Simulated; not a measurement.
# Pd2Ge4, revPBE with spin-orbit coupling: a self-consistent calculation at fixed positions

Program: an electronic-structure code (development build), plane waves with its own PAW datasets. The cell is a known structure type with other elements put in, at an estimated volume. It was generated, and needn't be a real material.

## Input

Lengths are in Å, energies in eV and positions fractional. Keys for the starting density, mixing and convergence are left out.

```yaml
crystal:
  lattice:
    - [0.0, 5.78277, 5.78277]
    - [2.891385, 0.0, 2.891385]
    - [2.891385, 2.891385, 0.0]
  atoms:
    - { symbol: Pd, position: [0.0, 0.0, 0.0], spin: 1, spin_axis: [0.70711, 0.70711, 0.0] }
    - { symbol: Pd, position: [0.5, 0.0, 0.0], spin: 1, spin_axis: [0.70711, 0.70711, 0.0] }
    - { symbol: Ge, position: [0.125, 0.25, 0.25] }
    - { symbol: Ge, position: [0.625, 0.25, 0.25] }
    - { symbol: Ge, position: [0.375, 0.75, 0.75] }
    - { symbol: Ge, position: [0.875, 0.75, 0.75] }
kpoints:
  mp_grid: { grid: [3, 5, 5], shift: [0.0, 0.0, 0.0] }
magnetization:
  noncollinear: true
  spin_orbit: true
scf:
  occupations: { method: cold, width: 0.0399 }
hamiltonian:
  pseudopotentials: { kind: paw_fr }
  xc: revpbe
basis:
  ecutwfc: 420
```

## Result

- Free energy: -31157.5280 eV per cell, -5192.9213 eV per atom (its zero depends on the PAW datasets)
- Energy extrapolated to zero smearing: -31157.5280 eV per cell
- Valence electrons: 92
- k-points at the start of the run: 38
- Spin: spinor wavefunctions, with every site's spin moment under 0.01 μB

Electrons near each atom are the smooth valence density's integral over a sphere (radii in Å: Pd 1.40, Ge 1.40). The spheres may overlap, only waves up to 11 Å⁻¹ are summed, and the values aren't ionic charges.

| Atom | Electrons |
|---|---|
| Pd 1 | 17.79 |
| Pd 2 | 17.79 |
| Ge 3 | 13.05 |
| Ge 4 | 13.05 |
| Ge 5 | 13.05 |
| Ge 6 | 13.05 |

Long-wave Fourier components of the smooth valence density, as its integral over the cell times exp(-iG·r), in electrons:

| h k l | d, Å | Re | Im |
|---|---|---|---|
| 0 0 1 | 3.339 | 25.2 | 0.00 |
| 0 1 0 | 3.339 | 25.2 | 0.00 |
| 2 0 0 | 3.339 | 25.2 | 0.00 |
| 2 1 1 | 3.339 | 25.2 | 0.00 |
| 0 1 1 | 2.891 | -15.2 | 0.00 |
| 2 0 1 | 2.891 | -15.2 | 0.00 |
| 2 1 0 | 2.891 | -15.2 | 0.00 |
| 0 1 -1 | 2.045 | 44.7 | 0.00 |
| 2 0 -1 | 2.045 | 44.8 | 0.00 |
| 2 1 2 | 2.045 | 44.7 | 0.00 |
| 2 2 1 | 2.045 | 44.7 | 0.00 |
| 2 -1 0 | 2.045 | 44.8 | 0.00 |
| 4 1 1 | 2.045 | 44.8 | 0.00 |
| 0 1 2 | 1.744 | 11.5 | 0.00 |

This state isn't known to be the ground state.
